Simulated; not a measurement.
# B6SiSrYCo2O5, PBE: a self-consistent calculation at fixed positions

Program: an electronic-structure code (development build), plane waves with its own PAW datasets. The cell is a stack of two films. It was generated, and needn't be a real material.

## Input

Lengths are in Å, energies in eV and positions fractional. Keys for the starting density, mixing and convergence are left out.

```yaml
crystal:
  lattice:
    - [4.059202, 0.02437, -0.001393]
    - [0.02437, 4.036336, 0.007167]
    - [-0.004077, 0.020982, 11.792257]
  atoms:
    - { symbol: B, position: [0.766944, 0.030009, 0.219884] }
    - { symbol: B, position: [0.495583, 0.033394, 0.331535] }
    - { symbol: B, position: [0.767009, 0.042598, 0.05476] }
    - { symbol: B, position: [0.070381, 0.016618, 0.325937] }
    - { symbol: B, position: [0.781244, 0.752657, 0.315211] }
    - { symbol: B, position: [0.782937, 0.314842, 0.332362] }
    - { symbol: Si, position: [0.269716, 0.531554, 0.132597] }
    - { symbol: Sr, position: [0.685692, 0.986662, 0.546605] }
    - { symbol: "Y", position: [0.661551, 0.016357, 0.843276] }
    - { symbol: Co, position: [0.165348, 0.514586, 0.705332] }
    - { symbol: Co, position: [0.175127, 0.47406, 0.395818] }
    - { symbol: O, position: [0.182449, 0.493538, 0.552931] }
    - { symbol: O, position: [0.670578, 0.517799, 0.734835] }
    - { symbol: O, position: [0.182964, 0.979153, 0.732681] }
    - { symbol: O, position: [0.66977, 0.50073, 0.945481] }
    - { symbol: O, position: [0.152372, 0.010865, 0.954009] }
kpoints:
  mp_grid: { grid: [5, 5, 2], shift: [0.5, 0.0, 0.0] }
magnetization:
  spin_polarized: false
scf:
  occupations: { method: fermi_dirac }
  lower_state_search: "off"
hamiltonian:
  pseudopotentials: { kind: paw }
  xc: pbe
basis:
  ecutwfc: 420
```

## Result

- Free energy: -22048.1317 eV per cell, -1378.0082 eV per atom (its zero depends on the PAW datasets)
- Energy extrapolated to zero smearing: -22047.9919 eV per cell
- Valence electrons: 107
- k-points at the start of the run: 26
- Spin: not polarised

Electrons near each atom are the smooth valence density's integral over a sphere (radii in Å: B 1.15, Si 1.40, Sr 1.40, Y 1.40, Co 1.39, O 0.95). The spheres may overlap, only waves up to 11 Å⁻¹ are summed, and the values aren't ionic charges.

| Atom | Electrons |
|---|---|
| B 1 | 3.43 |
| B 2 | 3.61 |
| B 3 | 2.20 |
| B 4 | 3.59 |
| B 5 | 3.74 |
| B 6 | 3.66 |
| Si 7 | 2.44 |
| Sr 8 | 8.03 |
| Y 9 | 8.96 |
| Co 10 | 17.12 |
| Co 11 | 17.27 |
| O 12 | 5.68 |
| O 13 | 5.63 |
| O 14 | 5.64 |
| O 15 | 5.46 |
| O 16 | 5.47 |

Long-wave Fourier components of the smooth valence density, as its integral over the cell times exp(-iG·r), in electrons:

| h k l | d, Å | Re | Im |
|---|---|---|---|
| 0 0 1 | 11.792 | -16.1 | 17.9 |
| 0 0 2 | 5.896 | -9.86 | 14.4 |
| 1 0 0 | 4.059 | 10.5 | -12.8 |
| 0 1 0 | 4.036 | -15.0 | -1.44 |
| 0 0 3 | 3.931 | 17.8 | -13.4 |
| 1 0 -1 | 3.839 | -11.0 | 16.3 |
| 1 0 1 | 3.837 | -5.55 | 14.2 |
| 0 1 1 | 3.823 | 13.0 | -2.96 |
| 0 1 -1 | 3.814 | 20.6 | 3.95 |
| 1 0 -2 | 3.345 | -0.94 | 3.73 |
| 1 0 2 | 3.342 | -4.20 | 3.15 |
| 0 1 2 | 3.336 | 8.71 | -1.50 |
| 0 1 -2 | 3.325 | 0.23 | -3.77 |
| 0 0 4 | 2.948 | 2.89 | 12.1 |

This state isn't known to be the ground state.
